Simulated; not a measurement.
# S8Ho4Cu4, PBE +U: a self-consistent calculation at fixed positions

Program: an electronic-structure code (development build), plane waves with its own PAW datasets. The cell matches entry 7221517 of the Crystallography Open Database, at 1.017 times its volume per atom.

## Input

Lengths are in Å, energies in eV and positions fractional. Keys for the starting density, mixing and convergence are left out.

```yaml
crystal:
  lattice:
    - [13.44271868, 0.0, 0.0]
    - [0.0, 3.98790665, 0.0]
    - [0.0, 0.0, 6.30163262]
  atoms:
    - { symbol: S, position: [0.4617, 0.25, 0.76] }
    - { symbol: S, position: [0.0383, 0.75, 0.26] }
    - { symbol: S, position: [0.9617, 0.25, 0.74] }
    - { symbol: S, position: [0.5383, 0.75, 0.24] }
    - { symbol: Ho, position: [0.13474, 0.25, 0.49299], spin: 4.0 }
    - { symbol: Ho, position: [0.36526, 0.75, 0.99299], spin: -4.0 }
    - { symbol: Ho, position: [0.63474, 0.25, 0.00701], spin: 4.0 }
    - { symbol: Ho, position: [0.86526, 0.75, 0.50701], spin: -4.0 }
    - { symbol: Cu, position: [0.4469, 0.25, 0.389], spin: 1.0 }
    - { symbol: Cu, position: [0.0531, 0.75, 0.889], spin: -1.0 }
    - { symbol: Cu, position: [0.9469, 0.25, 0.111], spin: 1.0 }
    - { symbol: Cu, position: [0.5531, 0.75, 0.611], spin: -1.0 }
    - { symbol: S, position: [0.2931, 0.25, 0.2313] }
    - { symbol: S, position: [0.2069, 0.75, 0.7313] }
    - { symbol: S, position: [0.7931, 0.25, 0.2687] }
    - { symbol: S, position: [0.7069, 0.75, 0.7687] }
kpoints:
  mp_grid: { grid: [2, 5, 3], shift: [0.0, 0.0, 0.0] }
magnetization:
  spin_polarized: true
scf:
  occupations: { method: gaussian, width: 0.063 }
hamiltonian:
  pseudopotentials: { kind: paw }
  xc: pbe
  hubbard:
    projectors: all-electron-ortho-atomic
    sites:
      - { species: Cu, l: d, u_eff: 1.7 }
      - { species: Ho, l: f, u_eff: 6.48 }
basis:
  ecutwfc: 420
```

## Result

- Free energy: -79012.8651 eV per cell, -4938.3041 eV per atom (its zero depends on the PAW datasets)
- Energy extrapolated to zero smearing: -79012.8651 eV per cell
- Valence electrons: 208
- k-points at the start of the run: 16 (the crystal's symmetry wasn't imposed)
- Spin: collinear

Electrons near each atom are the smooth valence density's integral over a sphere (radii in Å: S 1.32, Ho 1.40, Cu 1.40). The spheres may overlap, only waves up to 11 Å⁻¹ are summed, and the values aren't ionic charges. The spin moments are the program's own, from other spheres that don't overlap.

| Atom | Electrons | Spin moment, μB |
|---|---|---|
| S 1 | 5.46 | 0.00 |
| S 2 | 5.46 | 0.00 |
| S 3 | 5.46 | 0.00 |
| S 4 | 5.46 | 0.00 |
| Ho 5 | 18.73 | 3.98 |
| Ho 6 | 18.73 | -3.98 |
| Ho 7 | 18.73 | 3.98 |
| Ho 8 | 18.73 | -3.98 |
| Cu 9 | 18.54 | 0.00 |
| Cu 10 | 18.54 | 0.00 |
| Cu 11 | 18.54 | 0.00 |
| Cu 12 | 18.54 | 0.00 |
| S 13 | 5.47 | 0.01 |
| S 14 | 5.47 | -0.01 |
| S 15 | 5.47 | 0.01 |
| S 16 | 5.47 | -0.01 |

Long-wave Fourier components of the smooth valence density, as the integral over the cell of the density times exp(-iG·r), in electrons:

| h k l | d, Å | Re | Im |
|---|---|---|---|
| 2 0 0 | 6.721 | 47.4 | 0.00 |
| 1 0 1 | 5.706 | 1.32 | 0.00 |
| 1 0 -1 | 5.706 | 1.32 | 0.00 |
| 2 0 1 | 4.597 | 24.7 | 0.00 |
| 2 0 -1 | 4.597 | -24.7 | 0.00 |
| 3 0 1 | 3.652 | 75.9 | 0.00 |
| 3 0 -1 | 3.652 | 75.9 | 0.00 |
| 2 1 0 | 3.430 | -6.78 | 0.00 |
| 2 -1 0 | 3.430 | 6.78 | 0.00 |
| 0 1 1 | 3.370 | -41.7 | 0.00 |
| 0 1 -1 | 3.370 | 41.8 | 0.00 |
| 4 0 0 | 3.361 | -28.3 | 0.00 |
| 1 1 1 | 3.269 | 55.7 | 0.00 |
| 1 1 -1 | 3.269 | 55.7 | 0.00 |

This state isn't known to be the ground state. An open f shell has many self-consistent states, and a run often ends in a higher one.
